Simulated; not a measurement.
# Se6Gd2Ta2Te2, r2SCAN: a self-consistent calculation at fixed positions

Program: an electronic-structure code (development build), plane waves with its own PAW datasets. The cell is a known structure type with other elements put in, then strained and with its atoms displaced. It was generated, and needn't be a real material.

## Input

Lengths are in Å, energies in eV and positions fractional. Keys for the starting density, mixing and convergence are left out.

```yaml
crystal:
  lattice:
    - [4.097006, 0.020118, 0.00774]
    - [2.014983, -6.988115, 0.018313]
    - [-0.019583, 0.021932, -10.672349]
  atoms:
    - { symbol: Se, position: [0.328853, 0.288896, 0.971571] }
    - { symbol: Se, position: [0.671895, 0.734639, 0.45067] }
    - { symbol: Se, position: [0.699765, 0.698622, 0.054932] }
    - { symbol: Se, position: [0.273538, 0.264099, 0.554916] }
    - { symbol: Gd, position: [0.935844, 0.04645, 0.021411] }
    - { symbol: Gd, position: [0.944999, 0.004007, 0.52966] }
    - { symbol: Ta, position: [0.728146, 0.47257, 0.734026] }
    - { symbol: Ta, position: [0.243752, 0.520858, 0.247669] }
    - { symbol: Se, position: [0.075204, 0.825982, 0.739355] }
    - { symbol: Se, position: [0.923418, 0.177341, 0.243074] }
    - { symbol: Te, position: [0.47693, 0.071169, 0.769264] }
    - { symbol: Te, position: [0.5332, 0.921306, 0.266895] }
kpoints:
  mp_grid: { grid: [5, 3, 2], shift: [0.0, 0.5, 0.5] }
magnetization:
  spin_polarized: false
scf:
  occupations: { method: fermi_dirac, width: 0.0215 }
hamiltonian:
  pseudopotentials: { kind: paw }
  xc: r2scan
basis:
  ecutwfc: 500
```

## Result

- Free energy: -85419.9456 eV per cell, -7118.3288 eV per atom (its zero depends on the PAW datasets)
- Energy extrapolated to zero smearing: -85419.9349 eV per cell
- Valence electrons: 190
- k-points at the start of the run: 15
- Spin: not polarised

Electrons near each atom are the smooth valence density's integral over a sphere (radii in Å: Se 1.40, Gd 1.40, Ta 1.40, Te 1.40). The spheres may overlap, only waves up to 11 Å⁻¹ are summed, and the values aren't ionic charges.

| Atom | Electrons |
|---|---|
| Se 1 | 15.12 |
| Se 2 | 15.23 |
| Se 3 | 14.93 |
| Se 4 | 15.12 |
| Gd 5 | 16.03 |
| Gd 6 | 16.10 |
| Ta 7 | 10.57 |
| Ta 8 | 10.58 |
| Se 9 | 15.17 |
| Se 10 | 15.19 |
| Te 11 | 14.22 |
| Te 12 | 14.26 |

Long-wave Fourier components of the smooth valence density, as its integral over the cell times exp(-iG·r), in electrons:

| h k l | d, Å | Re | Im |
|---|---|---|---|
| 0 0 1 | 10.672 | -0.52 | -1.18 |
| 0 1 0 | 6.998 | 36.6 | -5.36 |
| 0 1 -1 | 5.863 | -10.3 | -10.0 |
| 0 1 1 | 5.841 | 0.71 | -5.11 |
| 0 0 2 | 5.336 | 0.68 | -13.6 |
| 0 1 -2 | 4.252 | 5.86 | -4.55 |
| 0 1 2 | 4.235 | -2.77 | -7.05 |
| 1 0 0 | 3.942 | 5.34 | 9.65 |
| 1 1 0 | 3.922 | -15.4 | 2.93 |
| 1 0 -1 | 3.701 | -15.1 | 0.91 |
| 1 0 1 | 3.695 | 9.79 | 1.99 |
| 1 1 -1 | 3.687 | 15.6 | 0.25 |
| 1 1 1 | 3.675 | -10.1 | 6.53 |
| 0 0 3 | 3.557 | 6.30 | -1.18 |

This state isn't known to be the ground state.
